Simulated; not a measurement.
# KVF3, PBE0: a self-consistent calculation at fixed positions

Program: an electronic-structure code (development build), plane waves with its own PAW datasets. The cell is a known structure type with other elements put in, at an estimated volume. It was generated, and needn't be a real material.

## Input

Lengths are in Å, energies in eV and positions fractional. Keys for the starting density, mixing and convergence are left out.

```yaml
crystal:
  lattice:
    - [4.04475, 0.0, 0.0]
    - [0.0, 4.04475, 0.0]
    - [0.0, 0.0, 4.04475]
  atoms:
    - { symbol: K, position: [0.0, 0.0, 0.0], spin: 0.0 }
    - { symbol: V, position: [0.5, 0.5, 0.5], spin: 2.0 }
    - { symbol: F, position: [0.5, 0.5, 0.0], spin: 0.0 }
    - { symbol: F, position: [0.0, 0.5, 0.5], spin: 0.0 }
    - { symbol: F, position: [0.5, 0.0, 0.5], spin: 0.0 }
kpoints:
  mp_grid: { grid: [3, 3, 3], shift: [0, 0, 0] }
magnetization:
  spin_polarized: true
scf:
  occupations: { method: gaussian, width: 0.0226 }
hamiltonian:
  pseudopotentials: { kind: paw }
  xc: pbe0
basis:
  ecutwfc: 420
```

## Result

The hybrid ran on the mesh above. Its free energy and density were then corrected to a 5×5×5 mesh, by adding the change that a PBE run showed between the two meshes.

- Free energy: -6881.6863 eV per cell, -1376.3373 eV per atom (its zero depends on the PAW datasets)
- Valence electrons: 43
- k-points at the start of the run: 4
- Spin: collinear
- Total spin moment of the cell: about 3.0 μB

Electrons near each atom are the smooth valence density's integral over a sphere (radii in Å: K 1.40, V 1.40, F 0.96). The spheres may overlap, only waves up to 11 Å⁻¹ are summed, and the values aren't ionic charges. The spin moments are the program's own, from other spheres that don't overlap.

| Atom | Electrons | Spin moment, μB |
|---|---|---|
| K 1 | 7.83 | 0.00 |
| V 2 | 12.60 | 2.22 |
| F 3 | 6.80 | 0.03 |
| F 4 | 6.80 | 0.03 |
| F 5 | 6.80 | 0.03 |

Long-wave Fourier components of the smooth valence density, as its integral over the cell times exp(-iG·r), in electrons:

| h k l | d, Å | Re | Im |
|---|---|---|---|
| 0 0 1 | 4.045 | -9.83 | 0.00 |
| 0 1 0 | 4.045 | -9.83 | 0.00 |
| 1 0 0 | 4.045 | -9.83 | 0.00 |
| 0 1 1 | 2.860 | 7.57 | 0.00 |
| 0 1 -1 | 2.860 | 7.57 | 0.00 |
| 1 0 1 | 2.860 | 7.57 | 0.00 |
| 1 0 -1 | 2.860 | 7.57 | 0.00 |
| 1 1 0 | 2.860 | 7.57 | 0.00 |
| 1 -1 0 | 2.860 | 7.57 | 0.00 |
| 1 1 1 | 2.335 | 10.9 | 0.00 |
| 1 1 -1 | 2.335 | 10.9 | 0.00 |
| 1 -1 1 | 2.335 | 10.9 | 0.00 |
| 1 -1 -1 | 2.335 | 10.9 | 0.00 |
| 0 0 2 | 2.022 | 21.1 | 0.00 |

This state isn't known to be the ground state. A hybrid can settle in a wrong state on a partly filled d or f shell, so these values are doubtful.
